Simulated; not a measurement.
# Ru4Ge4, HSE06: a self-consistent calculation at fixed positions

Program: an electronic-structure code (development build), plane waves with its own PAW datasets. The cell is a known structure type with other elements put in, at an estimated volume. It was generated, and needn't be a real material.

## Input

Lengths are in Å, energies in eV and positions fractional. Keys for the starting density, mixing and convergence are left out.

```yaml
crystal:
  lattice:
    - [4.774466, 0.0, 0.0]
    - [0.0, 4.753653, 0.0]
    - [2.256695, 0.0, 5.180535]
  atoms:
    - { symbol: Ru, position: [0.2, 0.8501, 0.1006] }
    - { symbol: Ru, position: [0.3, 0.3501, 0.3994] }
    - { symbol: Ru, position: [0.8, 0.1499, 0.8994] }
    - { symbol: Ru, position: [0.7, 0.6499, 0.6006] }
    - { symbol: Ge, position: [0.197, 0.862, 0.606] }
    - { symbol: Ge, position: [0.303, 0.362, 0.894] }
    - { symbol: Ge, position: [0.803, 0.138, 0.394] }
    - { symbol: Ge, position: [0.697, 0.638, 0.106] }
kpoints:
  mp_grid: { grid: [3, 3, 2], shift: [0, 0, 0] }
magnetization:
  spin_polarized: false
scf:
  occupations: { method: fermi_dirac }
hamiltonian:
  pseudopotentials: { kind: paw }
  xc: hse06
basis:
  ecutwfc: 420
```

## Result

The hybrid ran on the mesh above. Its free energy and density were then corrected to a 4×4×4 mesh, by adding the change that a PBE run showed between the two meshes.

- Free energy: -40706.4850 eV per cell, -5088.3106 eV per atom (its zero depends on the PAW datasets)
- Valence electrons: 120
- k-points at the start of the run: 8
- Spin: not polarised

Electrons near each atom are the smooth valence density's integral over a sphere (radii in Å: Ru 1.40, Ge 1.40). The spheres may overlap, only waves up to 11 Å⁻¹ are summed, and the values aren't ionic charges.

| Atom | Electrons |
|---|---|
| Ru 1 | 15.32 |
| Ru 2 | 15.32 |
| Ru 3 | 15.32 |
| Ru 4 | 15.32 |
| Ge 5 | 13.25 |
| Ge 6 | 13.25 |
| Ge 7 | 13.25 |
| Ge 8 | 13.25 |

Long-wave Fourier components of the smooth valence density, as the integral over the cell of the density times exp(-iG·r), in electrons:

| h k l | d, Å | Re | Im |
|---|---|---|---|
| 1 0 1 | 4.294 | -0.59 | 0.00 |
| 0 1 1 | 3.502 | -0.42 | 0.00 |
| 0 1 -1 | 3.502 | -0.42 | 0.00 |
| 1 1 0 | 3.220 | 15.9 | 0.00 |
| 1 -1 0 | 3.220 | 15.9 | 0.00 |
| 1 1 1 | 3.187 | 2.66 | 0.00 |
| 1 -1 1 | 3.187 | -2.66 | 0.00 |
| 1 0 -1 | 2.832 | -1.50 | 0.00 |
| 0 0 2 | 2.590 | 18.3 | 0.00 |
| 1 1 -1 | 2.433 | 0.57 | 0.00 |
| 1 -1 -1 | 2.433 | -0.57 | 0.00 |
| 1 1 2 | 2.390 | -32.5 | 0.00 |
| 1 -1 2 | 2.390 | -32.5 | 0.00 |
| 0 2 0 | 2.377 | -14.5 | 0.00 |

This state isn't known to be the ground state.
